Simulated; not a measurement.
# Cs2Lu2Cd2Te6, r2SCAN: a self-consistent calculation at fixed positions

Program: an electronic-structure code (development build), plane waves with its own PAW datasets. The cell is a known structure type with other elements put in, then strained and with its atoms displaced. It was generated, and needn't be a real material.

## Input

Lengths are in Å, energies in eV and positions fractional. Keys for the starting density, mixing and convergence are left out.

```yaml
crystal:
  lattice:
    - [4.342274, -0.013943, 0.016566]
    - [2.1974, -8.191241, 0.009141]
    - [-0.043454, 0.001195, -11.615032]
  atoms:
    - { symbol: Cs, position: [0.250755, 0.488925, 0.752891] }
    - { symbol: Cs, position: [0.752997, 0.503857, 0.255652] }
    - { symbol: Lu, position: [0.01637, 0.996409, 0.501259] }
    - { symbol: Lu, position: [0.999004, 0.998388, 0.003399] }
    - { symbol: Cd, position: [0.4554, 0.080421, 0.249952] }
    - { symbol: Cd, position: [0.546127, 0.918218, 0.749697] }
    - { symbol: Te, position: [0.067178, 0.868344, 0.248857] }
    - { symbol: Te, position: [0.938012, 0.12389, 0.750361] }
    - { symbol: Te, position: [0.380832, 0.245741, 0.456254] }
    - { symbol: Te, position: [0.628813, 0.74979, 0.960811] }
    - { symbol: Te, position: [0.623882, 0.756559, 0.538908] }
    - { symbol: Te, position: [0.371136, 0.243494, 0.041415] }
kpoints:
  mp_grid: { grid: [4, 3, 2], shift: [0.5, 0.0, 0.0] }
magnetization:
  spin_polarized: false
scf:
  occupations: { method: fermi_dirac }
  lower_state_search: "off"
hamiltonian:
  pseudopotentials: { kind: paw }
  xc: r2scan
basis:
  ecutwfc: 500
```

## Result

- Free energy: -99379.2823 eV per cell, -8281.6069 eV per atom (its zero depends on the PAW datasets)
- Energy extrapolated to zero smearing: -99379.2823 eV per cell
- Valence electrons: 204
- k-points at the start of the run: 12
- Spin: not polarised

Electrons near each atom are the smooth valence density's integral over a sphere (radii in Å: Cs 1.40, Lu 1.40, Cd 1.40, Te 1.40). The spheres may overlap, only waves up to 11 Å⁻¹ are summed, and the values aren't ionic charges.

| Atom | Electrons |
|---|---|
| Cs 1 | 6.70 |
| Cs 2 | 6.70 |
| Lu 3 | 22.78 |
| Lu 4 | 22.77 |
| Cd 5 | 18.83 |
| Cd 6 | 18.83 |
| Te 7 | 14.28 |
| Te 8 | 14.29 |
| Te 9 | 14.24 |
| Te 10 | 14.23 |
| Te 11 | 14.25 |
| Te 12 | 14.24 |

Long-wave Fourier components of the smooth valence density, as its integral over the cell times exp(-iG·r), in electrons:

| h k l | d, Å | Re | Im |
|---|---|---|---|
| 0 0 1 | 11.615 | 0.03 | -0.99 |
| 0 1 0 | 8.184 | 86.5 | 1.07 |
| 0 1 -1 | 6.691 | 10.9 | -0.31 |
| 0 1 1 | 6.690 | -11.3 | -0.27 |
| 0 0 2 | 5.807 | 16.4 | -0.42 |
| 0 1 -2 | 4.737 | 6.52 | 3.23 |
| 0 1 2 | 4.736 | 7.51 | -1.36 |
| 1 1 0 | 4.204 | -4.57 | -1.10 |
| 1 0 0 | 4.190 | -2.62 | -1.89 |
| 0 2 0 | 4.092 | 17.7 | 1.18 |
| 1 1 -1 | 3.962 | -15.2 | 1.45 |
| 1 0 -1 | 3.951 | 18.0 | 1.35 |
| 1 1 1 | 3.943 | 14.5 | 1.56 |
| 1 0 1 | 3.933 | -16.1 | 1.81 |

This state isn't known to be the ground state.
